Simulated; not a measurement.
# Br4Nd4B4, PBE: a self-consistent calculation at fixed positions

Program: an electronic-structure code (development build), plane waves with its own PAW datasets. The cell is a known structure type with other elements put in, then strained and with its atoms displaced. It was generated, and needn't be a real material.

## Input

Lengths are in Å, energies in eV and positions fractional. Keys for the starting density, mixing and convergence are left out.

```yaml
crystal:
  lattice:
    - [6.422392, -0.033172, 0.139022]
    - [-1.063788, 6.309945, -0.117139]
    - [0.141225, -0.098022, 6.438111]
  atoms:
    - { symbol: Br, position: [0.085952, 0.284562, 0.118143] }
    - { symbol: Br, position: [0.903211, 0.212676, 0.616392] }
    - { symbol: Br, position: [0.917426, 0.710736, 0.886204] }
    - { symbol: Br, position: [0.081353, 0.80075, 0.389389] }
    - { symbol: Nd, position: [0.325748, 0.213041, 0.466121] }
    - { symbol: Nd, position: [0.677682, 0.285338, 0.95385] }
    - { symbol: Nd, position: [0.68759, 0.796216, 0.529101] }
    - { symbol: Nd, position: [0.324603, 0.72116, 0.032] }
    - { symbol: B, position: [0.55727, 0.006468, 0.239742] }
    - { symbol: B, position: [0.453124, 0.497435, 0.722876] }
    - { symbol: B, position: [0.449123, 0.002223, 0.765084] }
    - { symbol: B, position: [0.560038, 0.510993, 0.260955] }
kpoints:
  mp_grid: { grid: [3, 3, 3], shift: [0.5, 0.5, 0.0] }
magnetization:
  spin_polarized: false
scf:
  occupations: { method: fermi_dirac }
  lower_state_search: "off"
hamiltonian:
  pseudopotentials: { kind: paw }
  xc: pbe
basis:
  ecutwfc: 420
```

## Result

- Free energy: -41075.3848 eV per cell, -3422.9487 eV per atom (its zero depends on the PAW datasets)
- Energy extrapolated to zero smearing: -41074.5252 eV per cell
- Valence electrons: 96
- k-points at the start of the run: 14
- Spin: not polarised

Electrons near each atom are the smooth valence density's integral over a sphere (radii in Å: Br 1.40, Nd 1.40, B 1.15). The spheres may overlap, only waves up to 11 Å⁻¹ are summed, and the values aren't ionic charges.

| Atom | Electrons |
|---|---|
| Br 1 | 6.15 |
| Br 2 | 6.24 |
| Br 3 | 6.17 |
| Br 4 | 6.24 |
| Nd 5 | 11.68 |
| Nd 6 | 11.70 |
| Nd 7 | 11.71 |
| Nd 8 | 11.64 |
| B 9 | 2.48 |
| B 10 | 2.48 |
| B 11 | 2.51 |
| B 12 | 2.44 |

Long-wave Fourier components of the smooth valence density, as its integral over the cell times exp(-iG·r), in electrons:

| h k l | d, Å | Re | Im |
|---|---|---|---|
| 0 0 1 | 6.431 | -0.57 | 0.67 |
| 1 0 0 | 6.324 | -10.1 | 1.15 |
| 0 1 0 | 6.302 | 1.84 | -0.26 |
| 1 -1 0 | 4.901 | -0.24 | -0.84 |
| 1 0 1 | 4.597 | -11.4 | -1.00 |
| 0 1 -1 | 4.570 | -12.2 | 0.86 |
| 0 1 1 | 4.436 | -10.2 | -0.14 |
| 1 0 -1 | 4.426 | 10.8 | -0.47 |
| 1 1 0 | 4.126 | 0.06 | 0.73 |
| 1 -1 1 | 4.001 | -23.0 | -1.28 |
| 1 -1 -1 | 3.803 | -23.3 | 1.48 |
| 1 1 1 | 3.481 | 19.9 | -0.58 |
| 1 1 -1 | 3.465 | 21.5 | -2.60 |
| 0 0 2 | 3.216 | 21.2 | 1.28 |

This state isn't known to be the ground state.
